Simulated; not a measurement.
# Sn2Ru2ErTmBi2BrO4, a composed functional: a self-consistent calculation at fixed positions

Program: an electronic-structure code (development build), plane waves with its own PAW datasets. The cell is a stack of two films. It was generated, and needn't be a real material.

## Input

Lengths are in Å, energies in eV and positions fractional. Keys for the starting density, mixing and convergence are left out.

```yaml
crystal:
  lattice:
    - [4.073366, 0.008874, -0.048576]
    - [1.108561, 8.561235, -0.059698]
    - [-0.084825, -0.038481, 6.983073]
  atoms:
    - { symbol: Sn, position: [0.550668, 0.493758, 0.132311] }
    - { symbol: Sn, position: [0.858302, 0.892652, 0.236827] }
    - { symbol: Ru, position: [0.002773, 0.590912, 0.288064] }
    - { symbol: Ru, position: [0.414208, 0.801719, 0.100653] }
    - { symbol: Er, position: [0.206832, 0.191392, 0.192205] }
    - { symbol: Tm, position: [0.875495, 0.843836, 0.846057] }
    - { symbol: Bi, position: [0.373433, 0.566801, 0.584687] }
    - { symbol: Bi, position: [0.385461, 0.118489, 0.592096] }
    - { symbol: Br, position: [0.872969, 0.338876, 0.848501] }
    - { symbol: O, position: [0.881397, 0.696044, 0.592391] }
    - { symbol: O, position: [0.380948, 0.702081, 0.853868] }
    - { symbol: O, position: [0.88949, 0.984813, 0.594228] }
    - { symbol: O, position: [0.381375, 0.987806, 0.859431] }
kpoints:
  mp_grid: { grid: [5, 2, 3], shift: [0.5, 0.0, 0.5] }
magnetization:
  spin_polarized: false
scf:
  occupations: { method: fermi_dirac }
  lower_state_search: "off"
hamiltonian:
  pseudopotentials: { kind: paw }
  xc: { exchange: { pbe: 0.77, slater: 0.23 }, correlation: pbe }
basis:
  ecutwfc: 420
```

## Result

- Free energy: -78097.7855 eV per cell, -6007.5220 eV per atom (its zero depends on the PAW datasets)
- Energy extrapolated to zero smearing: -78097.2523 eV per cell
- Valence electrons: 166
- k-points at the start of the run: 16
- Spin: not polarised

Electrons near each atom are the smooth valence density's integral over a sphere (radii in Å: Sn 1.40, Ru 1.40, Er 1.40, Tm 1.40, Bi 1.40, Br 1.40, O 0.95). The spheres may overlap, only waves up to 11 Å⁻¹ are summed, and the values aren't ionic charges.

| Atom | Electrons |
|---|---|
| Sn 1 | 12.60 |
| Sn 2 | 12.78 |
| Ru 3 | 15.44 |
| Ru 4 | 15.78 |
| Er 5 | 19.99 |
| Tm 6 | 21.31 |
| Bi 7 | 12.87 |
| Bi 8 | 12.77 |
| Br 9 | 6.13 |
| O 10 | 5.63 |
| O 11 | 5.72 |
| O 12 | 5.61 |
| O 13 | 5.60 |

Long-wave Fourier components of the smooth valence density, as its integral over the cell times exp(-iG·r), in electrons:

| h k l | d, Å | Re | Im |
|---|---|---|---|
| 0 1 0 | 8.558 | 11.0 | 31.7 |
| 0 0 1 | 6.981 | 15.6 | -11.8 |
| 0 1 -1 | 5.439 | 18.3 | -2.15 |
| 0 1 1 | 5.381 | -2.74 | 23.7 |
| 0 2 0 | 4.279 | -4.05 | -5.93 |
| 1 0 0 | 4.038 | 4.53 | -10.0 |
| 1 1 0 | 3.851 | -14.4 | 9.42 |
| 0 2 -1 | 3.666 | -6.15 | 30.2 |
| 0 2 1 | 3.631 | -27.9 | 31.5 |
| 1 0 -1 | 3.530 | 7.72 | 7.03 |
| 0 0 2 | 3.491 | -26.2 | -23.0 |
| 1 -1 0 | 3.481 | 31.2 | -4.91 |
| 1 0 1 | 3.462 | -17.4 | -2.64 |
| 1 1 -1 | 3.410 | 18.6 | -28.4 |

This state isn't known to be the ground state.
